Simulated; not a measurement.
# Na2F12P2, PBE: a self-consistent calculation at fixed positions

Program: an electronic-structure code (development build), plane waves with its own PAW datasets. The cell is strained, with displaced atoms. It was generated, and needn't be a real material.

## Input

Lengths are in Å, energies in eV and positions fractional. Keys for the starting density, mixing and convergence are left out.

```yaml
crystal:
  lattice:
    - [-3.742876, 0.084065, 3.601721]
    - [3.873917, 0.097511, 3.732762]
    - [0.013446, 7.758705, 0.181576]
  atoms:
    - { symbol: Na, position: [0.998752, 0.004808, 0.499837] }
    - { symbol: Na, position: [0.50325, 0.497298, 0.997486] }
    - { symbol: F, position: [0.299575, 0.708999, 0.503271] }
    - { symbol: F, position: [0.796325, 0.19982, 0.003559] }
    - { symbol: F, position: [0.000769, 0.000457, 0.200567] }
    - { symbol: F, position: [0.495606, 0.495362, 0.708393] }
    - { symbol: F, position: [0.202597, 0.801964, 0.995923] }
    - { symbol: F, position: [0.702218, 0.30008, 0.499248] }
    - { symbol: F, position: [0.999387, 0.004798, 0.80073] }
    - { symbol: F, position: [0.506039, 0.498439, 0.293265] }
    - { symbol: F, position: [0.218374, 0.207274, 0.995141] }
    - { symbol: F, position: [0.692856, 0.695928, 0.50181] }
    - { symbol: F, position: [0.308716, 0.291855, 0.506019] }
    - { symbol: F, position: [0.798003, 0.798929, 0.99441] }
    - { symbol: P, position: [0.999104, 0.00177, 0.998492] }
    - { symbol: P, position: [0.501789, 0.502057, 0.50636] }
kpoints:
  mp_grid: { grid: [4, 4, 3], shift: [0.5, 0.0, 0.0] }
magnetization:
  spin_polarized: false
scf:
  occupations: { method: fermi_dirac }
  lower_state_search: "off"
hamiltonian:
  pseudopotentials: { kind: paw }
  xc: pbe
basis:
  ecutwfc: 420
```

## Result

- Free energy: -14191.2631 eV per cell, -886.9539 eV per atom (its zero depends on the PAW datasets)
- Energy extrapolated to zero smearing: -14191.2631 eV per cell
- Valence electrons: 112
- k-points at the start of the run: 24
- Spin: not polarised

Electrons near each atom are the smooth valence density's integral over a sphere (radii in Å: Na 1.40, F 0.96, P 1.39). The spheres may overlap, only waves up to 11 Å⁻¹ are summed, and the values aren't ionic charges.

| Atom | Electrons |
|---|---|
| Na 1 | 8.36 |
| Na 2 | 8.46 |
| F 3 | 6.91 |
| F 4 | 6.94 |
| F 5 | 6.90 |
| F 6 | 6.91 |
| F 7 | 6.93 |
| F 8 | 6.94 |
| F 9 | 6.94 |
| F 10 | 6.85 |
| F 11 | 6.92 |
| F 12 | 7.05 |
| F 13 | 6.98 |
| F 14 | 6.99 |
| P 15 | 13.92 |
| P 16 | 14.12 |

Long-wave Fourier components of the smooth valence density, as its integral over the cell times exp(-iG·r), in electrons:

| h k l | d, Å | Re | Im |
|---|---|---|---|
| 0 0 1 | 7.752 | 0.68 | 1.18 |
| 0 1 0 | 5.373 | 0.23 | -1.01 |
| 1 0 0 | 5.189 | -1.58 | 0.17 |
| 0 1 1 | 4.494 | 12.4 | -0.19 |
| 1 0 1 | 4.378 | 13.3 | -0.39 |
| 0 1 -1 | 4.342 | 12.2 | 0.19 |
| 1 0 -1 | 4.248 | 11.3 | 0.09 |
| 0 0 2 | 3.876 | 47.1 | 0.35 |
| 1 -1 0 | 3.807 | 47.1 | -1.29 |
| 1 1 0 | 3.663 | 46.5 | -0.30 |
| 1 -1 -1 | 3.420 | 1.08 | -0.86 |
| 1 -1 1 | 3.414 | 0.40 | 0.67 |
| 1 1 1 | 3.375 | -0.80 | 1.19 |
| 1 1 -1 | 3.252 | 0.16 | 1.70 |

This state isn't known to be the ground state.
